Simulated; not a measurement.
# Ag2YIn, a composed functional: a self-consistent calculation at fixed positions

Program: an electronic-structure code (development build), plane waves with its own PAW datasets. The cell matches entry 1509655 of the Crystallography Open Database, at 0.999 times its volume per atom.

## Input

Lengths are in Å, energies in eV and positions fractional. Keys for the starting density, mixing and convergence are left out.

```yaml
crystal:
  lattice:
    - [0.0, 3.455352, 3.455352]
    - [3.455352, 0.0, 3.455352]
    - [3.455352, 3.455352, 0.0]
  atoms:
    - { symbol: Ag, position: [0.25, 0.25, 0.25] }
    - { symbol: Ag, position: [0.75, 0.75, 0.75] }
    - { symbol: "Y", position: [0.5, 0.5, 0.5] }
    - { symbol: In, position: [0.0, 0.0, 0.0] }
kpoints:
  mp_grid: { grid: [3, 3, 3], shift: [0, 0, 0] }
magnetization:
  spin_polarized: false
scf:
  occupations: { method: fermi_dirac }
hamiltonian:
  pseudopotentials: { kind: paw }
  xc:
    exchange: hjs_pbesol
    correlation: pbesol
    exx: { coeff: 0.278, omega: 0.254 }
basis:
  ecutwfc: 420
```

## Result

The hybrid ran on the mesh above. Its free energy and density were then corrected to a 5×5×5 mesh, by adding the change that a PBEsol run showed between the two meshes.

- Free energy: -24460.6888 eV per cell, -6115.1722 eV per atom (its zero depends on the PAW datasets)
- Valence electrons: 62
- k-points at the start of the run: 4
- Spin: not polarised

Electrons near each atom are the smooth valence density's integral over a sphere (radii in Å: Ag 1.40, Y 1.40, In 1.40). The spheres may overlap, only waves up to 11 Å⁻¹ are summed, and the values aren't ionic charges.

| Atom | Electrons |
|---|---|
| Ag 1 | 18.18 |
| Ag 2 | 18.18 |
| Y 3 | 8.84 |
| In 4 | 11.50 |

Long-wave Fourier components of the smooth valence density, as the integral over the cell of the density times exp(-iG·r), in electrons:

| h k l | d, Å | Re | Im |
|---|---|---|---|
| 0 0 1 | 3.990 | 2.49 | 0.00 |
| 0 1 0 | 3.990 | 2.49 | 0.00 |
| 1 0 0 | 3.990 | 2.49 | 0.00 |
| 1 1 1 | 3.990 | 2.49 | 0.00 |
| 0 1 1 | 3.455 | -13.3 | 0.00 |
| 1 0 1 | 3.455 | -13.3 | 0.00 |
| 1 1 0 | 3.455 | -13.3 | 0.00 |
| 0 1 -1 | 2.443 | 31.2 | 0.00 |
| 1 0 -1 | 2.443 | 31.2 | 0.00 |
| 1 1 2 | 2.443 | 31.2 | 0.00 |
| 1 2 1 | 2.443 | 31.2 | 0.00 |
| 1 -1 0 | 2.443 | 31.2 | 0.00 |
| 2 1 1 | 2.443 | 31.2 | 0.00 |
| 0 1 2 | 2.084 | 1.92 | 0.00 |

This state isn't known to be the ground state.
